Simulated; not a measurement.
# Nb2Cr4Se8, a composed functional: a self-consistent calculation at fixed positions

Program: an electronic-structure code (development build), plane waves with its own PAW datasets. The cell is a known structure type with other elements put in, then strained and with its atoms displaced. It was generated, and needn't be a real material.

## Input

Lengths are in Å, energies in eV and positions fractional. Keys for the starting density, mixing and convergence are left out.

```yaml
crystal:
  lattice:
    - [0.006033, 5.373754, 5.384985]
    - [5.230091, 0.029123, 5.361895]
    - [5.153699, 5.274271, 0.105515]
  atoms:
    - { symbol: Nb, position: [0.005908, 0.00181, 0.031529] }
    - { symbol: Nb, position: [0.284125, 0.234869, 0.222763] }
    - { symbol: Cr, position: [0.646966, 0.589859, 0.652522] }
    - { symbol: Cr, position: [0.0968, 0.613163, 0.587188] }
    - { symbol: Cr, position: [0.58172, 0.672029, 0.129211] }
    - { symbol: Cr, position: [0.595922, 0.116753, 0.660405] }
    - { symbol: Se, position: [0.386105, 0.414463, 0.374093] }
    - { symbol: Se, position: [0.367584, 0.888271, 0.857539] }
    - { symbol: Se, position: [0.395376, 0.349474, 0.825624] }
    - { symbol: Se, position: [0.907995, 0.381235, 0.823368] }
    - { symbol: Se, position: [0.860263, 0.371603, 0.38065] }
    - { symbol: Se, position: [0.887091, 0.817071, 0.890495] }
    - { symbol: Se, position: [0.355872, 0.874021, 0.350734] }
    - { symbol: Se, position: [0.889429, 0.887684, 0.405261] }
kpoints:
  mp_grid: { grid: [3, 3, 3], shift: [0.5, 0.0, 0.5] }
magnetization:
  spin_polarized: false
scf:
  occupations: { method: fermi_dirac }
  lower_state_search: "off"
hamiltonian:
  pseudopotentials: { kind: paw }
  xc: { exchange: rpbe, correlation: lda }
basis:
  ecutwfc: 420
```

## Result

- Free energy: -66942.8346 eV per cell, -4781.6310 eV per atom (its zero depends on the PAW datasets)
- Energy extrapolated to zero smearing: -66942.4390 eV per cell
- Valence electrons: 210
- k-points at the start of the run: 14
- Spin: not polarised

Electrons near each atom are the smooth valence density's integral over a sphere (radii in Å: Nb 1.40, Cr 1.40, Se 1.40). The spheres may overlap, only waves up to 11 Å⁻¹ are summed, and the values aren't ionic charges.

| Atom | Electrons |
|---|---|
| Nb 1 | 11.81 |
| Nb 2 | 11.60 |
| Cr 3 | 13.17 |
| Cr 4 | 13.91 |
| Cr 5 | 13.50 |
| Cr 6 | 13.65 |
| Se 7 | 15.38 |
| Se 8 | 15.46 |
| Se 9 | 15.54 |
| Se 10 | 15.44 |
| Se 11 | 15.08 |
| Se 12 | 15.10 |
| Se 13 | 15.55 |
| Se 14 | 15.63 |

Long-wave Fourier components of the smooth valence density, as its integral over the cell times exp(-iG·r), in electrons:

| h k l | d, Å | Re | Im |
|---|---|---|---|
| 1 1 1 | 6.140 | -16.3 | -27.3 |
| 1 0 0 | 6.131 | -7.45 | 2.42 |
| 0 1 0 | 6.098 | -8.11 | 9.38 |
| 0 0 1 | 5.980 | -11.4 | 11.8 |
| 1 1 0 | 5.319 | -3.33 | -0.82 |
| 1 0 1 | 5.308 | -12.8 | -2.63 |
| 0 1 1 | 5.188 | 18.5 | -3.04 |
| 2 1 1 | 3.804 | 17.2 | -3.44 |
| 1 2 1 | 3.744 | 15.5 | -2.93 |
| 1 -1 0 | 3.736 | 12.5 | -11.9 |
| 0 1 -1 | 3.712 | 15.4 | 10.6 |
| 1 1 2 | 3.685 | 15.5 | 21.0 |
| 1 0 -1 | 3.685 | 14.9 | -3.84 |
| 2 2 1 | 3.231 | 33.5 | -26.2 |

This state isn't known to be the ground state.
